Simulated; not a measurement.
# Ru3Mo3As3, r2SCANh: a self-consistent calculation at fixed positions

Program: an electronic-structure code (development build), plane waves with its own PAW datasets. The cell is a known structure type with other elements put in, at an estimated volume. It was generated, and needn't be a real material.

## Input

Lengths are in Å, energies in eV and positions fractional. Keys for the starting density, mixing and convergence are left out.

```yaml
crystal:
  lattice:
    - [3.121445, 5.406496, 0.0]
    - [-3.121445, 5.406496, 0.0]
    - [0.0, 0.0, 3.945345]
  atoms:
    - { symbol: Ru, position: [0.25034, 0.74966, 0.0] }
    - { symbol: Ru, position: [0.74966, 0.0, 0.0] }
    - { symbol: Ru, position: [0.0, 0.25034, 0.0] }
    - { symbol: Mo, position: [0.58647, 0.41353, 0.5] }
    - { symbol: Mo, position: [0.41353, 0.0, 0.5] }
    - { symbol: Mo, position: [0.0, 0.58647, 0.5] }
    - { symbol: As, position: [0.33333, 0.33334, 0.0] }
    - { symbol: As, position: [0.66667, 0.66666, 0.0] }
    - { symbol: As, position: [0.0, 0.0, 0.5] }
kpoints:
  mp_grid: { grid: [2, 2, 3], shift: [0, 0, 0] }
magnetization:
  spin_polarized: false
scf:
  occupations: { method: fermi_dirac, width: 0.0148 }
hamiltonian:
  pseudopotentials: { kind: paw }
  xc: r2scanh
basis:
  ecutwfc: 500
```

## Result

The hybrid ran on the mesh above. Its free energy and density were then corrected to a 4×4×5 mesh, by adding the change that an r2SCAN run showed between the two meshes.

- Free energy: -47165.0542 eV per cell, -5240.5616 eV per atom (its zero depends on the PAW datasets)
- Valence electrons: 135
- k-points at the start of the run: 4
- Spin: not polarised

Electrons near each atom are the smooth valence density's integral over a sphere (radii in Å: Ru 1.40, Mo 1.40, As 1.40). The spheres may overlap, only waves up to 11 Å⁻¹ are summed, and the values aren't ionic charges.

| Atom | Electrons |
|---|---|
| Ru 1 | 15.58 |
| Ru 2 | 15.58 |
| Ru 3 | 15.58 |
| Mo 4 | 12.59 |
| Mo 5 | 12.59 |
| Mo 6 | 12.59 |
| As 7 | 14.79 |
| As 8 | 14.79 |
| As 9 | 14.82 |

Long-wave Fourier components of the smooth valence density, as its integral over the cell times exp(-iG·r), in electrons:

| h k l | d, Å | Re | Im |
|---|---|---|---|
| 0 1 0 | 5.407 | 5.37 | 0.00 |
| 1 0 0 | 5.407 | 5.37 | 0.00 |
| 1 1 0 | 5.407 | 5.37 | 0.00 |
| 0 0 1 | 3.945 | 18.0 | 0.00 |
| 0 1 1 | 3.187 | -4.95 | 0.00 |
| 0 1 -1 | 3.187 | -4.95 | 0.00 |
| 1 0 1 | 3.187 | -4.95 | 0.00 |
| 1 0 -1 | 3.187 | -4.95 | 0.00 |
| 1 1 1 | 3.187 | -4.95 | 0.00 |
| 1 1 -1 | 3.187 | -4.95 | 0.00 |
| 1 2 0 | 3.121 | 10.7 | 4.80 |
| 1 -1 0 | 3.121 | 10.7 | 4.80 |
| 2 1 0 | 3.121 | 10.7 | -4.80 |
| 0 2 0 | 2.703 | 4.37 | 0.00 |

This state isn't known to be the ground state.
